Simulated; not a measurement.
# CdCrF6, PBE with spin-orbit coupling: a self-consistent calculation at fixed positions

Program: an electronic-structure code (development build), plane waves with its own PAW datasets. The cell is strained, with displaced atoms. It was generated, and needn't be a real material.

## Input

Lengths are in Å, energies in eV and positions fractional. Keys for the starting density, mixing and convergence are left out.

```yaml
crystal:
  lattice:
    - [2.567509, 4.465051, -0.030192]
    - [-2.691128, 4.536423, -0.006125]
    - [0.019239, -3.01963, 4.785705]
  atoms:
    - { symbol: Cd, position: [0.490187, 0.502931, 0.49441] }
    - { symbol: Cr, position: [0.978245, 0.998004, 0.983019], spin: 3, spin_axis: [0.0034, -0.53362, 0.84572] }
    - { symbol: F, position: [0.178888, 0.679735, 0.7614] }
    - { symbol: F, position: [0.908972, 0.240386, 0.789039] }
    - { symbol: F, position: [0.605174, 0.929438, 0.739434] }
    - { symbol: F, position: [0.785777, 0.346242, 0.206666] }
    - { symbol: F, position: [0.067253, 0.787927, 0.237706] }
    - { symbol: F, position: [0.387549, 0.097954, 0.255152] }
kpoints:
  mp_grid: { grid: [4, 4, 4], shift: [0.5, 0.5, 0.0] }
magnetization:
  noncollinear: true
  spin_orbit: true
scf:
  occupations: { method: fermi_dirac }
hamiltonian:
  pseudopotentials: { kind: paw_fr }
  xc: pbe
total_charge: 2
basis:
  ecutwfc: 420
```

## Result

- Free energy: -16492.2753 eV per cell, -2061.5344 eV per atom (its zero depends on the PAW datasets)
- Energy extrapolated to zero smearing: -16492.2563 eV per cell
- Valence electrons: 74
- k-points at the start of the run: 64
- Spin: spinor wavefunctions, with every site's spin moment under 0.01 μB

Electrons near each atom are the smooth valence density's integral over a sphere (radii in Å: Cd 1.40, Cr 1.40, F 0.96). The spheres may overlap, only waves up to 11 Å⁻¹ are summed, and the values aren't ionic charges.

| Atom | Electrons |
|---|---|
| Cd 1 | 18.38 |
| Cr 2 | 14.48 |
| F 3 | 6.59 |
| F 4 | 6.54 |
| F 5 | 6.54 |
| F 6 | 6.56 |
| F 7 | 6.51 |
| F 8 | 6.52 |

Long-wave Fourier components of the smooth valence density, as its integral over the cell times exp(-iG·r), in electrons:

| h k l | d, Å | Re | Im |
|---|---|---|---|
| 0 0 1 | 4.773 | -1.83 | 0.55 |
| 0 1 0 | 4.380 | 1.17 | -0.20 |
| 1 1 -1 | 4.303 | -0.72 | -1.26 |
| 1 0 0 | 4.266 | -0.01 | 1.50 |
| 0 1 -1 | 3.860 | 28.4 | -3.92 |
| 1 0 -1 | 3.822 | 30.1 | 1.78 |
| 1 1 0 | 3.796 | 28.2 | 3.04 |
| 0 1 1 | 2.829 | 16.2 | -0.34 |
| 1 1 -2 | 2.813 | 19.3 | -2.56 |
| 1 0 1 | 2.782 | 21.3 | 5.25 |
| 1 2 -1 | 2.636 | 9.40 | 0.95 |
| 1 -1 0 | 2.628 | 4.07 | -0.78 |
| 2 1 -1 | 2.575 | 7.95 | 2.32 |
| 1 0 -2 | 2.427 | -9.24 | -1.57 |

This state isn't known to be the ground state.
